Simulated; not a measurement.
# Sb2ZrH2O6, a composed functional: a self-consistent calculation at fixed positions

Program: an electronic-structure code (development build), plane waves with its own PAW datasets. The cell is a known structure type with other elements put in, at an estimated volume, with no exact symmetry. It was generated, and needn't be a real material.

## Input

Lengths are in Å, energies in eV and positions fractional. Keys for the starting density, mixing and convergence are left out.

```yaml
crystal:
  lattice:
    - [5.76670966, -0.02038269, 0.07371889]
    - [-2.90100627, 4.93369705, -0.14620839]
    - [0.0759097, -0.13001766, 5.81425822]
  atoms:
    - { symbol: Sb, position: [0.339755, 0.683586, 0.273688] }
    - { symbol: Sb, position: [0.679281, 0.376787, 0.722663] }
    - { symbol: Zr, position: [0.996088, 0.996741, 0.998729] }
    - { symbol: H, position: [0.313578, 0.681348, 0.544259] }
    - { symbol: H, position: [0.656158, 0.298523, 0.45384] }
    - { symbol: O, position: [0.159203, 0.809669, 0.226449] }
    - { symbol: O, position: [0.175256, 0.361309, 0.237623] }
    - { symbol: O, position: [0.600007, 0.804729, 0.215673] }
    - { symbol: O, position: [0.82916, 0.158961, 0.781212] }
    - { symbol: O, position: [0.840386, 0.672334, 0.771697] }
    - { symbol: O, position: [0.346831, 0.191586, 0.800275] }
kpoints:
  mp_grid: { grid: [4, 4, 3], shift: [0.5, 0.0, 0.5] }
magnetization:
  spin_polarized: false
scf:
  occupations: { method: fermi_dirac, width: 0.0296 }
  lower_state_search: "off"
hamiltonian:
  pseudopotentials: { kind: paw }
  xc: { exchange: r2scan, correlation: pbe }
basis:
  ecutwfc: 500
```

## Result

- Free energy: -20613.6619 eV per cell, -1873.9693 eV per atom (its zero depends on the PAW datasets)
- Energy extrapolated to zero smearing: -20613.6619 eV per cell
- Valence electrons: 80
- k-points at the start of the run: 24
- Spin: not polarised

Electrons near each atom are the smooth valence density's integral over a sphere (radii in Å: Sb 1.40, Zr 1.40, H 0.66, O 0.95). The spheres may overlap, only waves up to 11 Å⁻¹ are summed, and the values aren't ionic charges.

| Atom | Electrons |
|---|---|
| Sb 1 | 18.45 |
| Sb 2 | 15.92 |
| Zr 3 | 9.92 |
| H 4 | 0.80 |
| H 5 | 0.76 |
| O 6 | 6.13 |
| O 7 | 6.11 |
| O 8 | 6.81 |
| O 9 | 5.78 |
| O 10 | 6.39 |
| O 11 | 5.96 |

Long-wave Fourier components of the smooth valence density, as its integral over the cell times exp(-iG·r), in electrons:

| h k l | d, Å | Re | Im |
|---|---|---|---|
| 0 0 1 | 5.809 | 9.51 | -0.32 |
| 1 -1 0 | 4.988 | 0.80 | 0.24 |
| 1 0 0 | 4.961 | 0.07 | -0.76 |
| 0 1 0 | 4.920 | -2.24 | 3.79 |
| 1 -1 1 | 3.870 | 37.9 | 4.97 |
| 0 1 -1 | 3.839 | -15.0 | 0.83 |
| 1 0 -1 | 3.773 | 36.8 | -2.64 |
| 1 0 1 | 3.772 | -18.7 | 2.30 |
| 1 -1 -1 | 3.703 | -16.4 | -4.49 |
| 0 1 1 | 3.675 | 35.9 | -1.42 |
| 0 0 2 | 2.904 | -34.4 | 1.32 |
| 2 -1 0 | 2.883 | 15.7 | -0.91 |
| 1 -2 0 | 2.858 | 13.9 | 6.40 |
| 1 1 0 | 2.843 | 14.8 | -2.54 |

This state isn't known to be the ground state.
